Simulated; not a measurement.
# Sn4Cd4S16Li8, a composed functional: a self-consistent calculation at fixed positions

Program: an electronic-structure code (development build), plane waves with its own PAW datasets. The cell is a slab in vacuum. It was generated, and needn't be a real material.

## Input

Lengths are in Å, energies in eV and positions fractional. Keys for the starting density, mixing and convergence are left out.

```yaml
crystal:
  lattice:
    - [9.726656, 0.0, 0.0]
    - [0.018298, 8.123838, 0.0]
    - [0.0, 0.0, 25.83329552]
  atoms:
    - { symbol: Sn, position: [0.083811, 0.487474, 0.32903274] }
    - { symbol: Sn, position: [0.648867, 0.512344, 0.51965727] }
    - { symbol: Sn, position: [0.668226, 0.012054, 0.37226361] }
    - { symbol: Sn, position: [0.239869, 0.013836, 0.5562645] }
    - { symbol: Cd, position: [0.703695, 0.529064, 0.36465662] }
    - { symbol: Cd, position: [0.24989, 0.512152, 0.54829923] }
    - { symbol: Cd, position: [0.07297, 0.99126, 0.33957737] }
    - { symbol: Cd, position: [0.620937, 0.030183, 0.52150221] }
    - { symbol: S, position: [0.798346, 0.520504, 0.45718674] }
    - { symbol: S, position: [0.356554, 0.515758, 0.65312507] }
    - { symbol: S, position: [0.389336, 0.979255, 0.48449404] }
    - { symbol: S, position: [0.952171, 0.000134, 0.66565423] }
    - { symbol: S, position: [0.419469, 0.497112, 0.47254962] }
    - { symbol: S, position: [0.967423, 0.486426, 0.67096726] }
    - { symbol: S, position: [0.823169, 0.006577, 0.4499489] }
    - { symbol: S, position: [0.377489, 0.008122, 0.62457541] }
    - { symbol: S, position: [0.147222, 0.269909, 0.39180339] }
    - { symbol: S, position: [0.687738, 0.272468, 0.57878147] }
    - { symbol: S, position: [0.567188, 0.20484, 0.35511551] }
    - { symbol: S, position: [0.080047, 0.232369, 0.54316069] }
    - { symbol: S, position: [0.152742, 0.72724, 0.38713326] }
    - { symbol: S, position: [0.671251, 0.753964, 0.58930593] }
    - { symbol: S, position: [0.543173, 0.73699, 0.35697984] }
    - { symbol: S, position: [0.061578, 0.728702, 0.54237354] }
    - { symbol: Li, position: [0.990652, 0.238715, 0.4582996] }
    - { symbol: Li, position: [0.501494, 0.232272, 0.64838903] }
    - { symbol: Li, position: [0.400194, 0.238122, 0.42699997] }
    - { symbol: Li, position: [0.916242, 0.254698, 0.61542205] }
    - { symbol: Li, position: [0.994206, 0.751432, 0.45563494] }
    - { symbol: Li, position: [0.509562, 0.750931, 0.65784096] }
    - { symbol: Li, position: [0.388155, 0.736496, 0.42198551] }
    - { symbol: Li, position: [0.927784, 0.715591, 0.61233241] }
kpoints:
  mp_grid: { grid: [2, 3, 1], shift: [0.5, 0.0, 0.0] }
magnetization:
  spin_polarized: false
scf:
  occupations: { method: fermi_dirac }
  lower_state_search: "off"
hamiltonian:
  pseudopotentials: { kind: paw }
  xc: { exchange: { rpbe: 0.11, pbe: 0.89 }, correlation: pbe }
efield:
  axis: 3
  dipole_correction: true
  amplitude: -0.096
basis:
  ecutwfc: 420
```

## Result

- Free energy: -73209.4332 eV per cell, -2287.7948 eV per atom (its zero depends on the PAW datasets)
- Energy extrapolated to zero smearing: -73209.0524 eV per cell
- Valence electrons: 256
- k-points at the start of the run: 3
- Spin: not polarised

Electrons near each atom are the smooth valence density's integral over a sphere (radii in Å: Sn 1.40, Cd 1.40, S 1.32, Li 1.40). The spheres may overlap, only waves up to 11 Å⁻¹ are summed, and the values aren't ionic charges.

| Atom | Electrons |
|---|---|
| Sn 1 | 12.10 |
| Sn 2 | 12.35 |
| Sn 3 | 12.76 |
| Sn 4 | 12.39 |
| Cd 5 | 18.70 |
| Cd 6 | 18.59 |
| Cd 7 | 18.56 |
| Cd 8 | 18.65 |
| S 9 | 5.49 |
| S 10 | 5.02 |
| S 11 | 5.40 |
| S 12 | 4.91 |
| S 13 | 5.31 |
| S 14 | 4.93 |
| S 15 | 5.23 |
| S 16 | 5.43 |
| S 17 | 5.28 |
| S 18 | 5.29 |
| S 19 | 5.88 |
| S 20 | 5.32 |
| S 21 | 5.29 |
| S 22 | 5.16 |
| S 23 | 5.35 |
| S 24 | 5.25 |
| Li 25 | 2.81 |
| Li 26 | 2.61 |
| Li 27 | 2.69 |
| Li 28 | 2.84 |
| Li 29 | 2.79 |
| Li 30 | 2.63 |
| Li 31 | 2.96 |
| Li 32 | 2.85 |

Long-wave Fourier components of the smooth valence density, as its integral over the cell times exp(-iG·r), in electrons:

| h k l | d, Å | Re | Im |
|---|---|---|---|
| 0 0 1 | 25.833 | -199 | -27.5 |
| 0 0 2 | 12.917 | 74.1 | 24.7 |
| 1 0 0 | 9.727 | -3.70 | 4.19 |
| 1 0 1 | 9.103 | 24.8 | -14.3 |
| 1 0 -1 | 9.103 | 0.15 | 6.76 |
| 0 0 3 | 8.611 | 24.1 | 11.5 |
| 0 1 0 | 8.124 | -1.36 | 1.44 |
| 1 0 2 | 7.770 | -49.1 | 11.9 |
| 1 0 -2 | 7.770 | -5.35 | -9.33 |
| 0 1 1 | 7.750 | 2.64 | -1.58 |
| 0 1 -1 | 7.750 | -2.46 | 1.07 |
| 0 1 2 | 6.877 | -2.14 | -1.37 |
| 0 1 -2 | 6.877 | 5.42 | -3.51 |
| 0 0 4 | 6.458 | -39.3 | -55.1 |

This state isn't known to be the ground state.
